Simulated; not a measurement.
# Pt8Cd4Sn2, a composed functional: a self-consistent calculation at fixed positions

Program: an electronic-structure code (development build), plane waves with its own PAW datasets. The cell is a known structure type with other elements put in, at an estimated volume. It was generated, and needn't be a real material.

## Input

Lengths are in Å, energies in eV and positions fractional. Keys for the starting density, mixing and convergence are left out.

```yaml
crystal:
  lattice:
    - [5.975341, 0.0, 0.0]
    - [0.0, 10.653476, 0.0]
    - [0.0, 0.0, 3.440185]
  atoms:
    - { symbol: Pt, position: [0.37, 0.31, 0.0] }
    - { symbol: Pt, position: [0.63, 0.69, 0.0] }
    - { symbol: Pt, position: [0.87, 0.19, 0.0] }
    - { symbol: Pt, position: [0.13, 0.81, 0.0] }
    - { symbol: Cd, position: [0.058, 0.32, 0.5] }
    - { symbol: Cd, position: [0.942, 0.68, 0.5] }
    - { symbol: Cd, position: [0.558, 0.18, 0.5] }
    - { symbol: Cd, position: [0.442, 0.82, 0.5] }
    - { symbol: Sn, position: [0.0, 0.0, 0.0] }
    - { symbol: Sn, position: [0.5, 0.5, 0.0] }
    - { symbol: Pt, position: [0.21, 0.05, 0.5] }
    - { symbol: Pt, position: [0.79, 0.95, 0.5] }
    - { symbol: Pt, position: [0.71, 0.45, 0.5] }
    - { symbol: Pt, position: [0.29, 0.55, 0.5] }
kpoints:
  mp_grid: { grid: [3, 2, 5], shift: [0.5, 0.0, 0.0] }
magnetization:
  spin_polarized: false
scf:
  occupations: { method: fermi_dirac }
  lower_state_search: "off"
hamiltonian:
  pseudopotentials: { kind: paw }
  xc: { exchange: r2scan, correlation: pbe }
basis:
  ecutwfc: 500
```

## Result

- Free energy: -145406.3045 eV per cell, -10386.1646 eV per atom (its zero depends on the PAW datasets)
- Energy extrapolated to zero smearing: -145406.2277 eV per cell
- Valence electrons: 252
- k-points at the start of the run: 12
- Spin: not polarised

Electrons near each atom are the smooth valence density's integral over a sphere (radii in Å: Pt 1.40, Cd 1.40, Sn 1.40). The spheres may overlap, only waves up to 11 Å⁻¹ are summed, and the values aren't ionic charges.

| Atom | Electrons |
|---|---|
| Pt 1 | 17.65 |
| Pt 2 | 17.65 |
| Pt 3 | 17.65 |
| Pt 4 | 17.65 |
| Cd 5 | 19.37 |
| Cd 6 | 19.37 |
| Cd 7 | 19.37 |
| Cd 8 | 19.37 |
| Sn 9 | 14.96 |
| Sn 10 | 14.96 |
| Pt 11 | 17.74 |
| Pt 12 | 17.74 |
| Pt 13 | 17.74 |
| Pt 14 | 17.74 |

Long-wave Fourier components of the smooth valence density, as its integral over the cell times exp(-iG·r), in electrons:

| h k l | d, Å | Re | Im |
|---|---|---|---|
| 0 2 0 | 5.327 | -16.4 | 0.00 |
| 1 1 0 | 5.212 | 24.8 | 0.00 |
| 1 -1 0 | 5.212 | 24.8 | 0.00 |
| 1 2 0 | 3.976 | 13.6 | 0.00 |
| 1 -2 0 | 3.976 | -13.6 | 0.00 |
| 0 0 1 | 3.440 | -40.3 | 0.00 |
| 1 3 0 | 3.053 | 44.7 | 0.00 |
| 1 -3 0 | 3.053 | 44.7 | 0.00 |
| 2 0 0 | 2.988 | 15.6 | 0.00 |
| 0 2 1 | 2.890 | -15.7 | 0.00 |
| 0 2 -1 | 2.890 | -15.7 | 0.00 |
| 2 1 0 | 2.877 | 1.22 | 0.00 |
| 2 -1 0 | 2.877 | -1.22 | 0.00 |
| 1 1 1 | 2.871 | 37.0 | 0.00 |

This state isn't known to be the ground state.
